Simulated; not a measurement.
# H2O2TlC2, r2SCAN: a self-consistent calculation at fixed positions

Program: an electronic-structure code (development build), plane waves with its own PAW datasets. The cell is a known structure type with other elements put in, at an estimated volume. It was generated, and needn't be a real material.

## Input

Lengths are in Å, energies in eV and positions fractional. Keys for the starting density, mixing and convergence are left out.

```yaml
crystal:
  lattice:
    - [1.466257, 2.539631, 0.0]
    - [-1.466257, 2.539631, 0.0]
    - [0.0, 0.0, 31.120209]
  atoms:
    - { symbol: H, position: [0.66667, 0.66666, 0.38513] }
    - { symbol: O, position: [0.66667, 0.66666, 0.41812] }
    - { symbol: Tl, position: [0.0, 0.0, 0.45845] }
    - { symbol: O, position: [0.33333, 0.33334, 0.49822] }
    - { symbol: H, position: [0.33333, 0.33334, 0.53131] }
    - { symbol: C, position: [0.0, 0.0, 0.61768] }
    - { symbol: C, position: [0.33333, 0.33334, 0.61769] }
kpoints:
  mp_grid: { grid: [7, 7, 1], shift: [0.0, 0.0, 0.0] }
magnetization:
  spin_polarized: false
scf:
  occupations: { method: fermi_dirac, width: 0.014 }
  lower_state_search: "off"
hamiltonian:
  pseudopotentials: { kind: paw }
  xc: r2scan
basis:
  ecutwfc: 500
```

## Result

- Free energy: -13121.8446 eV per cell, -1874.5492 eV per atom (its zero depends on the PAW datasets)
- Energy extrapolated to zero smearing: -13121.8435 eV per cell
- Valence electrons: 35
- k-points at the start of the run: 8
- Spin: not polarised

Electrons near each atom are the smooth valence density's integral over a sphere (radii in Å: H 0.66, O 0.95, Tl 1.40, C 1.06). The spheres may overlap, only waves up to 11 Å⁻¹ are summed, and the values aren't ionic charges.

| Atom | Electrons |
|---|---|
| H 1 | 0.90 |
| O 2 | 5.97 |
| Tl 3 | 12.03 |
| O 4 | 5.98 |
| H 5 | 0.88 |
| C 6 | 3.68 |
| C 7 | 3.68 |

Long-wave Fourier components of the smooth valence density, as its integral over the cell times exp(-iG·r), in electrons:

| h k l | d, Å | Re | Im |
|---|---|---|---|
| 0 0 1 | 31.120 | -31.2 | -1.41 |
| 0 0 2 | 15.560 | 21.6 | 4.29 |
| 0 0 3 | 10.373 | -10.3 | -8.84 |
| 0 0 4 | 7.780 | 1.46 | 13.7 |
| 0 0 5 | 6.224 | 2.45 | -16.5 |
| 0 0 6 | 5.187 | -1.78 | 15.7 |
| 0 0 7 | 4.446 | -1.14 | -11.2 |
| 0 0 8 | 3.890 | 3.62 | 4.79 |
| 0 0 9 | 3.458 | -4.09 | 0.98 |
| 0 0 10 | 3.112 | 2.59 | -4.11 |
| 0 0 11 | 2.829 | -0.35 | 4.03 |
| 0 0 12 | 2.593 | -1.27 | -1.70 |
| 0 1 0 | 2.540 | 2.24 | -1.57 |
| 1 0 0 | 2.540 | 2.24 | -1.57 |

This state isn't known to be the ground state.
